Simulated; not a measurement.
# K2O2Br2, r2SCAN with spin-orbit coupling: a self-consistent calculation at fixed positions

Program: an electronic-structure code (development build), plane waves with its own PAW datasets. The cell is a known structure type with other elements put in, then strained and with its atoms displaced. It was generated, and needn't be a real material.

## Input

Lengths are in Å, energies in eV and positions fractional. Keys for the starting density, mixing and convergence are left out.

```yaml
crystal:
  lattice:
    - [4.183613, -0.007664, 0.157902]
    - [-0.007664, 4.23933, 0.129483]
    - [0.297235, 0.243739, 7.643542]
  atoms:
    - { symbol: K, position: [0.024683, 0.513085, 0.16676] }
    - { symbol: K, position: [0.504201, 0.02003, 0.829721] }
    - { symbol: O, position: [0.021885, 0.958936, 0.991642] }
    - { symbol: O, position: [0.502425, 0.517223, 0.992843] }
    - { symbol: Br, position: [0.989678, 0.506483, 0.646093] }
    - { symbol: Br, position: [0.493581, 0.991505, 0.372255] }
kpoints:
  mp_grid: { grid: [4, 4, 3], shift: [0.0, 0.5, 0.0] }
magnetization:
  noncollinear: true
  spin_orbit: true
scf:
  occupations: { method: fermi_dirac }
hamiltonian:
  pseudopotentials: { kind: paw_fr }
  xc: r2scan
basis:
  ecutwfc: 500
```

## Result

- Free energy: -9794.8997 eV per cell, -1632.4833 eV per atom (its zero depends on the PAW datasets)
- Energy extrapolated to zero smearing: -9794.6974 eV per cell
- Valence electrons: 44
- k-points at the start of the run: 24
- Spin: spinor wavefunctions, with every site's spin moment under 0.01 μB

Electrons near each atom are the smooth valence density's integral over a sphere (radii in Å: K 1.40, O 0.95, Br 1.40). The spheres may overlap, only waves up to 11 Å⁻¹ are summed, and the values aren't ionic charges.

| Atom | Electrons |
|---|---|
| K 1 | 8.00 |
| K 2 | 8.00 |
| O 3 | 5.32 |
| O 4 | 5.31 |
| Br 5 | 5.85 |
| Br 6 | 5.87 |

Long-wave Fourier components of the smooth valence density, as its integral over the cell times exp(-iG·r), in electrons:

| h k l | d, Å | Re | Im |
|---|---|---|---|
| 0 0 1 | 7.616 | 11.5 | 1.11 |
| 0 1 0 | 4.233 | -0.14 | 2.02 |
| 1 0 0 | 4.174 | -0.16 | -1.33 |
| 0 0 2 | 3.808 | 2.41 | 0.98 |
| 0 1 1 | 3.802 | 0.41 | 6.00 |
| 1 0 1 | 3.785 | -0.84 | -5.52 |
| 0 1 -1 | 3.605 | -1.59 | -3.10 |
| 1 0 -1 | 3.547 | 1.53 | 3.45 |
| 1 -1 0 | 2.983 | -7.14 | -1.67 |
| 1 1 0 | 2.961 | -6.63 | 1.59 |
| 1 0 2 | 2.927 | -0.87 | -13.8 |
| 0 1 2 | 2.924 | 0.98 | 15.3 |
| 1 1 1 | 2.857 | 7.22 | 1.22 |
| 1 -1 1 | 2.788 | 7.50 | -0.95 |

A later search on this cell and these settings reached a state 273 meV per atom lower, so the state above isn't the ground state.
